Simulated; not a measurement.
# Ru2C2O6, r2SCAN: a self-consistent calculation at fixed positions

Program: an electronic-structure code (development build), plane waves with its own PAW datasets. The cell is a known structure type with other elements put in, at an estimated volume. It was generated, and needn't be a real material.

## Input

Lengths are in Å, energies in eV and positions fractional. Keys for the starting density, mixing and convergence are left out.

```yaml
crystal:
  lattice:
    - [4.542212, 0.0, 0.0]
    - [-2.271106, 3.933677, 0.0]
    - [-2.271106, 1.311226, 4.452755]
  atoms:
    - { symbol: Ru, position: [0.0, 0.0, 0.0] }
    - { symbol: Ru, position: [0.5, 0.5, 0.5] }
    - { symbol: C, position: [0.25, 0.75, 0.75] }
    - { symbol: C, position: [0.75, 0.25, 0.25] }
    - { symbol: O, position: [0.5311, 0.75, 0.75] }
    - { symbol: O, position: [0.25, 0.0311, 0.75] }
    - { symbol: O, position: [0.9689, 0.4689, 0.75] }
    - { symbol: O, position: [0.4689, 0.25, 0.25] }
    - { symbol: O, position: [0.75, 0.9689, 0.25] }
    - { symbol: O, position: [0.0311, 0.5311, 0.25] }
kpoints:
  mp_grid: { grid: [5, 5, 4], shift: [0.5, 0.5, 0.5] }
magnetization:
  spin_polarized: false
scf:
  occupations: { method: fermi_dirac }
  lower_state_search: "off"
hamiltonian:
  pseudopotentials: { kind: paw }
  xc: r2scan
basis:
  ecutwfc: 500
```

## Result

- Free energy: -15689.3651 eV per cell, -1568.9365 eV per atom (its zero depends on the PAW datasets)
- Energy extrapolated to zero smearing: -15689.3647 eV per cell
- Valence electrons: 76
- k-points at the start of the run: 30
- Spin: not polarised

Electrons near each atom are the smooth valence density's integral over a sphere (radii in Å: Ru 1.40, C 1.06, O 0.95). The spheres may overlap, only waves up to 11 Å⁻¹ are summed, and the values aren't ionic charges.

| Atom | Electrons |
|---|---|
| Ru 1 | 16.01 |
| Ru 2 | 16.01 |
| C 3 | 6.11 |
| C 4 | 6.11 |
| O 5 | 6.13 |
| O 6 | 6.13 |
| O 7 | 6.13 |
| O 8 | 6.13 |
| O 9 | 6.13 |
| O 10 | 6.13 |

Long-wave Fourier components of the smooth valence density, as its integral over the cell times exp(-iG·r), in electrons:

| h k l | d, Å | Re | Im |
|---|---|---|---|
| 1 0 -1 | 3.389 | 11.0 | 0.00 |
| 1 -1 0 | 3.389 | 11.0 | 0.00 |
| 0 1 1 | 3.389 | 11.0 | 0.00 |
| 0 1 -1 | 2.546 | 24.5 | 0.00 |
| 1 0 1 | 2.546 | 24.5 | 0.00 |
| 1 -1 -2 | 2.546 | 24.5 | 0.00 |
| 1 1 0 | 2.271 | 7.73 | 0.00 |
| 2 -1 -1 | 2.271 | 7.73 | 0.00 |
| 1 -2 -1 | 2.271 | 7.73 | 0.00 |
| 0 0 2 | 2.226 | -9.54 | 0.00 |
| 1 1 1 | 2.023 | 14.4 | 0.00 |
| 1 1 -1 | 2.023 | -14.4 | 0.00 |
| 2 -1 0 | 2.023 | -14.4 | 0.00 |
| 2 -1 -2 | 2.023 | 14.4 | 0.00 |

This state isn't known to be the ground state.
